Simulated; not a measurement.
# Hg2Pr2Cs2Se6S, PBE +U: a self-consistent calculation at fixed positions

Program: an electronic-structure code (development build), plane waves with its own PAW datasets. The cell is a crystal's, with a point defect. It was generated, and needn't be a real material.

## Input

Lengths are in Å, energies in eV and positions fractional. Keys for the starting density, mixing and convergence are left out.

```yaml
crystal:
  lattice:
    - [4.286772, 0.091542, 0.042007]
    - [1.977329, -7.98509, -0.079891]
    - [-0.108868, -0.144147, -11.593676]
  atoms:
    - { symbol: Hg, position: [0.461567, 0.082062, 0.747645] }
    - { symbol: Hg, position: [0.543679, 0.908881, 0.250214] }
    - { symbol: Pr, position: [0.997583, 0.994525, 0.001489], spin: 2.0 }
    - { symbol: Pr, position: [0.989805, 0.994525, 0.500455], spin: -2.0 }
    - { symbol: Cs, position: [0.742949, 0.51579, 0.747571] }
    - { symbol: Cs, position: [0.26007, 0.484888, 0.251876] }
    - { symbol: Se, position: [0.368007, 0.245392, 0.945251] }
    - { symbol: Se, position: [0.631415, 0.746208, 0.452144] }
    - { symbol: Se, position: [0.633191, 0.750852, 0.049119] }
    - { symbol: Se, position: [0.378721, 0.248924, 0.54647] }
    - { symbol: Se, position: [0.065925, 0.877861, 0.753153] }
    - { symbol: Se, position: [0.955212, 0.121632, 0.254446] }
    - { symbol: S, position: [0.785419, 0.371224, 0.456785] }
kpoints:
  mp_grid: { grid: [4, 3, 2], shift: [0.0, 0.5, 0.5] }
magnetization:
  spin_polarized: true
scf:
  occupations: { method: fermi_dirac }
hamiltonian:
  pseudopotentials: { kind: paw }
  xc: pbe
  hubbard:
    sites: [{ species: Pr, l: f, u_eff: 4.73 }]
    projectors: all-electron-ortho-atomic
basis:
  ecutwfc: 420
```

## Result

- Free energy: -86565.6882 eV per cell, -6658.8991 eV per atom (its zero depends on the PAW datasets)
- Energy extrapolated to zero smearing: -86565.6510 eV per cell
- Valence electrons: 186
- k-points at the start of the run: 12
- Spin: collinear
- Total spin moment of the cell: about -0.1 μB

Electrons near each atom are the smooth valence density's integral over a sphere (radii in Å: Hg 1.40, Pr 1.40, Cs 1.40, Se 1.40, S 1.32). The spheres may overlap, only waves up to 11 Å⁻¹ are summed, and the values aren't ionic charges. The spin moments are the program's own, from other spheres that don't overlap.

| Atom | Electrons | Spin moment, μB |
|---|---|---|
| Hg 1 | 18.64 | 0.00 |
| Hg 2 | 18.60 | 0.00 |
| Pr 3 | 10.31 | 1.99 |
| Pr 4 | 10.35 | -1.99 |
| Cs 5 | 6.70 | 0.00 |
| Cs 6 | 6.71 | 0.00 |
| Se 7 | 15.03 | -0.01 |
| Se 8 | 15.03 | 0.01 |
| Se 9 | 15.05 | -0.01 |
| Se 10 | 15.02 | 0.00 |
| Se 11 | 15.07 | 0.00 |
| Se 12 | 15.04 | 0.00 |
| S 13 | 5.22 | 0.00 |

Long-wave Fourier components of the smooth valence density, as its integral over the cell times exp(-iG·r), in electrons:

| h k l | d, Å | Re | Im |
|---|---|---|---|
| 0 0 1 | 11.589 | -6.37 | -1.27 |
| 0 1 0 | 8.024 | 57.5 | -2.09 |
| 0 1 1 | 6.674 | 17.8 | 5.91 |
| 0 1 -1 | 6.523 | -9.90 | 2.64 |
| 0 0 2 | 5.795 | -5.61 | 4.21 |
| 0 1 2 | 4.753 | -18.1 | -3.55 |
| 0 1 -2 | 4.644 | -24.2 | -1.18 |
| 1 0 0 | 4.182 | -24.8 | 4.13 |
| 1 1 0 | 4.096 | -25.9 | -3.85 |
| 0 2 0 | 4.012 | -11.6 | 4.28 |
| 1 0 -1 | 3.965 | -19.2 | -3.24 |
| 1 0 1 | 3.904 | 19.4 | -5.75 |
| 1 1 -1 | 3.876 | 18.1 | 2.69 |
| 0 0 3 | 3.863 | -2.86 | -2.32 |

This state isn't known to be the ground state. An open f shell has many self-consistent states, and a run often ends in a higher one.
